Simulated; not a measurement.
# Sn2Na2N3Er, r2SCAN +U: a self-consistent calculation at fixed positions

Program: an electronic-structure code (development build), plane waves with its own PAW datasets. The cell is a stack of two films. It was generated, and needn't be a real material.

## Input

Lengths are in Å, energies in eV and positions fractional. Keys for the starting density, mixing and convergence are left out.

```yaml
crystal:
  lattice:
    - [3.375752, 0.060691, -0.02422]
    - [1.740434, 2.870649, 0.035718]
    - [-0.103851, 0.236802, 14.296562]
  atoms:
    - { symbol: Sn, position: [0.522809, 0.416408, 0.448036], spin: 0.0 }
    - { symbol: Sn, position: [0.502027, 0.350509, 0.09963], spin: 0.0 }
    - { symbol: Na, position: [0.828494, 0.670598, 0.642492], spin: 0.0 }
    - { symbol: Na, position: [0.228874, 0.94092, 0.269781], spin: 0.0 }
    - { symbol: "N", position: [0.099652, 0.072029, 0.534148], spin: 0.0 }
    - { symbol: "N", position: [0.847183, 0.720526, 0.154412], spin: 0.0 }
    - { symbol: Er, position: [0.391201, 0.834305, 0.922175], spin: 3.0 }
    - { symbol: "N", position: [0.676851, 0.198456, 0.817999], spin: 0.0 }
kpoints:
  mp_grid: { grid: [6, 6, 2], shift: [0.5, 0.0, 0.0] }
magnetization:
  spin_polarized: true
scf:
  occupations: { method: fermi_dirac }
hamiltonian:
  pseudopotentials: { kind: paw }
  xc: r2scan
  hubbard:
    projectors: all-electron-ortho-atomic
    sites: [{ species: Er, l: f, u_eff: 2.35 }]
basis:
  ecutwfc: 500
```

## Result

- Free energy: -28307.8425 eV per cell, -3538.4803 eV per atom (its zero depends on the PAW datasets)
- Energy extrapolated to zero smearing: -28307.8152 eV per cell
- Valence electrons: 83
- k-points at the start of the run: 36
- Spin: collinear
- Total spin moment of the cell: about 2.8 μB

Electrons near each atom are the smooth valence density's integral over a sphere (radii in Å: Sn 1.40, Na 1.40, N 1.02, Er 1.40). The spheres may overlap, only waves up to 11 Å⁻¹ are summed, and the values aren't ionic charges. The spin moments are the program's own, from other spheres that don't overlap.

| Atom | Electrons | Spin moment, μB |
|---|---|---|
| Sn 1 | 12.41 | 0.00 |
| Sn 2 | 12.83 | 0.00 |
| Na 3 | 8.29 | 0.00 |
| Na 4 | 8.44 | 0.00 |
| N 5 | 4.79 | 0.00 |
| N 6 | 5.04 | 0.02 |
| Er 7 | 19.98 | 3.03 |
| N 8 | 4.55 | -0.47 |

Eigenvalues of the Hubbard occupation matrices (spin up; spin down):

- Er 7 4f: 1.00 1.00 1.00 1.00 1.00 1.00 1.00; 0.01 0.02 0.02 1.00 1.00 1.00 1.00

Long-wave Fourier components of the smooth valence density, as its integral over the cell times exp(-iG·r), in electrons:

| h k l | d, Å | Re | Im |
|---|---|---|---|
| 0 0 1 | 14.289 | 10.5 | -2.55 |
| 0 0 2 | 7.145 | 14.5 | 3.56 |
| 0 0 3 | 4.763 | -9.74 | 9.43 |
| 0 0 4 | 3.572 | -12.0 | 13.4 |
| 1 1 0 | 2.948 | 11.9 | -9.60 |
| 1 1 1 | 2.890 | 5.46 | -11.8 |
| 1 1 -1 | 2.885 | -4.91 | 2.92 |
| 0 0 5 | 2.858 | -18.2 | -6.05 |
| 1 0 0 | 2.854 | -19.2 | -4.50 |
| 0 1 0 | 2.838 | 1.95 | 8.60 |
| 1 0 -1 | 2.815 | -6.38 | -7.94 |
| 0 1 1 | 2.801 | 0.39 | 8.91 |
| 1 0 1 | 2.783 | -18.9 | -5.46 |
| 0 1 -1 | 2.765 | 13.6 | 5.32 |

This state isn't known to be the ground state. An open f shell has many self-consistent states, and a run often ends in a higher one.
